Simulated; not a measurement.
# Bi2SSe2, r2SCAN: a self-consistent calculation at fixed positions

Program: an electronic-structure code (development build), plane waves with its own PAW datasets. The cell is a crystal's, with a point defect. It was generated, and needn't be a real material.

## Input

Lengths are in Å, energies in eV and positions fractional. Keys for the starting density, mixing and convergence are left out.

```yaml
crystal:
  lattice:
    - [4.121709, 0.138387, 0.036742]
    - [-1.941008, 3.424058, -0.10263]
    - [-1.935596, 0.869322, 9.158095]
  atoms:
    - { symbol: Bi, position: [0.444978, 0.634227, 0.209732] }
    - { symbol: Bi, position: [0.600798, 0.45025, 0.817317] }
    - { symbol: S, position: [0.161721, 0.790476, 0.628092] }
    - { symbol: Se, position: [0.793175, 0.254089, 0.350795] }
    - { symbol: Se, position: [0.007977, 0.025608, 0.991016] }
kpoints:
  mp_grid: { grid: [5, 5, 2], shift: [0.0, 0.5, 0.0] }
magnetization:
  spin_polarized: false
scf:
  occupations: { method: gaussian, width: 0.0596 }
  lower_state_search: "off"
hamiltonian:
  pseudopotentials: { kind: paw }
  xc: r2scan
basis:
  ecutwfc: 500
```

## Result

- Free energy: -36685.0733 eV per cell, -7337.0147 eV per atom (its zero depends on the PAW datasets)
- Energy extrapolated to zero smearing: -36685.0733 eV per cell
- Valence electrons: 68
- k-points at the start of the run: 26
- Spin: not polarised

Electrons near each atom are the smooth valence density's integral over a sphere (radii in Å: Bi 1.40, S 1.32, Se 1.40). The spheres may overlap, only waves up to 11 Å⁻¹ are summed, and the values aren't ionic charges.

| Atom | Electrons |
|---|---|
| Bi 1 | 12.82 |
| Bi 2 | 12.66 |
| S 3 | 5.12 |
| Se 4 | 15.10 |
| Se 5 | 15.15 |

Long-wave Fourier components of the smooth valence density, as its integral over the cell times exp(-iG·r), in electrons:

| h k l | d, Å | Re | Im |
|---|---|---|---|
| 0 0 1 | 9.195 | 11.4 | -8.16 |
| 0 0 2 | 4.598 | -7.63 | 12.7 |
| 1 0 0 | 3.619 | 0.93 | 10.5 |
| 1 0 -1 | 3.539 | 0.19 | -5.00 |
| 0 1 0 | 3.478 | -2.30 | -6.71 |
| 1 -1 -1 | 3.397 | 4.48 | -9.50 |
| 1 -1 0 | 3.372 | 6.43 | 2.90 |
| 0 1 1 | 3.339 | 3.55 | 3.03 |
| 1 0 1 | 3.219 | 7.16 | -3.20 |
| 0 1 -1 | 3.174 | 8.87 | 3.92 |
| 0 0 3 | 3.065 | 10.2 | 3.60 |
| 1 0 -2 | 3.057 | 38.1 | -5.85 |
| 1 -1 -2 | 3.029 | 4.66 | 3.37 |
| 1 -1 1 | 2.976 | 37.0 | 9.33 |

This state isn't known to be the ground state.
